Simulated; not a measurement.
# Co2F6, PBE +U: a self-consistent calculation at fixed positions

Program: an electronic-structure code (development build), plane waves with its own PAW datasets. The cell is a known structure type with other elements put in, at an estimated volume. It was generated, and needn't be a real material.

## Input

Lengths are in Å, energies in eV and positions fractional. Keys for the starting density, mixing and convergence are left out.

```yaml
crystal:
  lattice:
    - [2.391617, 4.142401, 0.0]
    - [-2.391617, 4.142401, 0.0]
    - [0.0, -2.761601, 4.029468]
  atoms:
    - { symbol: Co, position: [0.0, 0.0, 0.0], spin: 3.0 }
    - { symbol: F, position: [0.1752, 0.3241, 0.249] }
    - { symbol: F, position: [0.7497, 0.1752, 0.249] }
    - { symbol: F, position: [0.3241, 0.7497, 0.249] }
    - { symbol: F, position: [0.8248, 0.6759, 0.751] }
    - { symbol: F, position: [0.2503, 0.8248, 0.751] }
    - { symbol: F, position: [0.6759, 0.2503, 0.751] }
    - { symbol: Co, position: [0.5, 0.5, 0.5], spin: 3.0 }
kpoints:
  mp_grid: { grid: [5, 5, 5], shift: [0.0, 0.0, 0.5] }
magnetization:
  spin_polarized: true
scf:
  occupations: { method: methfessel_paxton, width: 0.0975 }
hamiltonian:
  pseudopotentials: { kind: paw }
  xc: pbe
  hubbard:
    projectors: all-electron-ortho-atomic
    sites: [{ species: Co, l: d, u_eff: 5.02 }]
basis:
  ecutwfc: 420
```

## Result

- Free energy: -15093.0364 eV per cell, -1886.6295 eV per atom (its zero depends on the PAW datasets)
- Energy extrapolated to zero smearing: -15093.0364 eV per cell
- Valence electrons: 76
- k-points at the start of the run: 63 (the crystal's symmetry wasn't imposed)
- Spin: collinear, with every site's spin moment under 0.01 μB

Electrons near each atom are the smooth valence density's integral over a sphere (radii in Å: Co 1.39, F 0.96). The spheres may overlap, only waves up to 11 Å⁻¹ are summed, and the values aren't ionic charges.

| Atom | Electrons |
|---|---|
| Co 1 | 19.67 |
| F 2 | 6.86 |
| F 3 | 6.86 |
| F 4 | 6.86 |
| F 5 | 6.86 |
| F 6 | 6.86 |
| F 7 | 6.86 |
| Co 8 | 19.57 |

Long-wave Fourier components of the smooth valence density, as the integral over the cell of the density times exp(-iG·r), in electrons:

| h k l | d, Å | Re | Im |
|---|---|---|---|
| 0 0 1 | 4.029 | 0.23 | 0.00 |
| 0 1 0 | 3.919 | 0.03 | 0.00 |
| 1 0 0 | 3.919 | 0.03 | 0.00 |
| 1 1 -1 | 3.919 | 0.03 | 0.00 |
| 0 1 -1 | 3.417 | 35.1 | 0.00 |
| 1 0 -1 | 3.417 | 35.1 | 0.00 |
| 1 1 0 | 3.417 | 35.1 | 0.00 |
| 0 1 1 | 2.441 | 14.4 | 0.00 |
| 1 0 1 | 2.441 | 14.4 | 0.00 |
| 1 1 -2 | 2.441 | 14.4 | 0.00 |
| 1 -1 0 | 2.392 | 10.5 | 0.00 |
| 1 2 -1 | 2.392 | 10.5 | 0.00 |
| 2 1 -1 | 2.392 | 10.5 | 0.00 |
| 0 1 -2 | 2.088 | 0.07 | 0.00 |

This state isn't known to be the ground state.
